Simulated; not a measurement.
# HgCu2I4, PBE with spin-orbit coupling: a self-consistent calculation at fixed positions

Program: an electronic-structure code (development build), plane waves with its own PAW datasets. The cell matches entry 1010460 of the Crystallography Open Database, at 1.021 times its volume per atom.

## Input

Lengths are in Å, energies in eV and positions fractional. Keys for the starting density, mixing and convergence are left out.

```yaml
crystal:
  lattice:
    - [6.123083, 0.0, 0.0]
    - [0.0, 6.123083, 0.0]
    - [0.0, 0.0, 6.178473]
  atoms:
    - { symbol: Hg, position: [0.0, 0.0, 0.0] }
    - { symbol: Cu, position: [0.0, 0.5, 0.5], spin: 1, spin_axis: [0.0, 0.0, 1.0] }
    - { symbol: Cu, position: [0.5, 0.0, 0.5], spin: 1, spin_axis: [0.0, 0.0, 1.0] }
    - { symbol: I, position: [0.255, 0.255, 0.275] }
    - { symbol: I, position: [0.255, 0.745, 0.725] }
    - { symbol: I, position: [0.745, 0.745, 0.275] }
    - { symbol: I, position: [0.745, 0.255, 0.725] }
kpoints:
  mp_grid: { grid: [3, 3, 3], shift: [0.0, 0.0, 0.5] }
magnetization:
  noncollinear: true
  spin_orbit: true
scf:
  occupations: { method: fermi_dirac }
hamiltonian:
  pseudopotentials: { kind: paw_fr }
  xc: pbe
basis:
  ecutwfc: 420
```

## Result

- Free energy: -57170.3620 eV per cell, -8167.1946 eV per atom (its zero depends on the PAW datasets)
- Energy extrapolated to zero smearing: -57170.3609 eV per cell
- Valence electrons: 126
- k-points at the start of the run: 7
- Spin: spinor wavefunctions, with every site's spin moment under 0.01 μB

Electrons near each atom are the smooth valence density's integral over a sphere (radii in Å: Hg 1.40, Cu 1.40, I 1.40). The spheres may overlap, only waves up to 11 Å⁻¹ are summed, and the values aren't ionic charges.

| Atom | Electrons |
|---|---|
| Hg 1 | 18.61 |
| Cu 2 | 18.55 |
| Cu 3 | 18.55 |
| I 4 | 15.17 |
| I 5 | 15.17 |
| I 6 | 15.17 |
| I 7 | 15.17 |

Long-wave Fourier components of the smooth valence density, as the integral over the cell of the density times exp(-iG·r), in electrons:

| h k l | d, Å | Re | Im |
|---|---|---|---|
| 0 0 1 | 6.178 | -26.9 | 0.00 |
| 0 1 0 | 6.123 | 15.7 | 0.00 |
| 1 0 0 | 6.123 | 15.7 | 0.00 |
| 0 1 1 | 4.349 | 15.8 | 0.00 |
| 0 1 -1 | 4.349 | 15.8 | 0.00 |
| 1 0 1 | 4.349 | 15.8 | 0.00 |
| 1 0 -1 | 4.349 | 15.8 | 0.00 |
| 1 1 0 | 4.330 | -17.3 | 0.00 |
| 1 -1 0 | 4.330 | -17.3 | 0.00 |
| 1 1 1 | 3.546 | 45.2 | 45.3 |
| 1 1 -1 | 3.546 | 45.2 | -45.3 |
| 1 -1 1 | 3.546 | 45.2 | -45.3 |
| 1 -1 -1 | 3.546 | 45.2 | 45.3 |
| 0 0 2 | 3.089 | 2.93 | 0.00 |

This state isn't known to be the ground state.
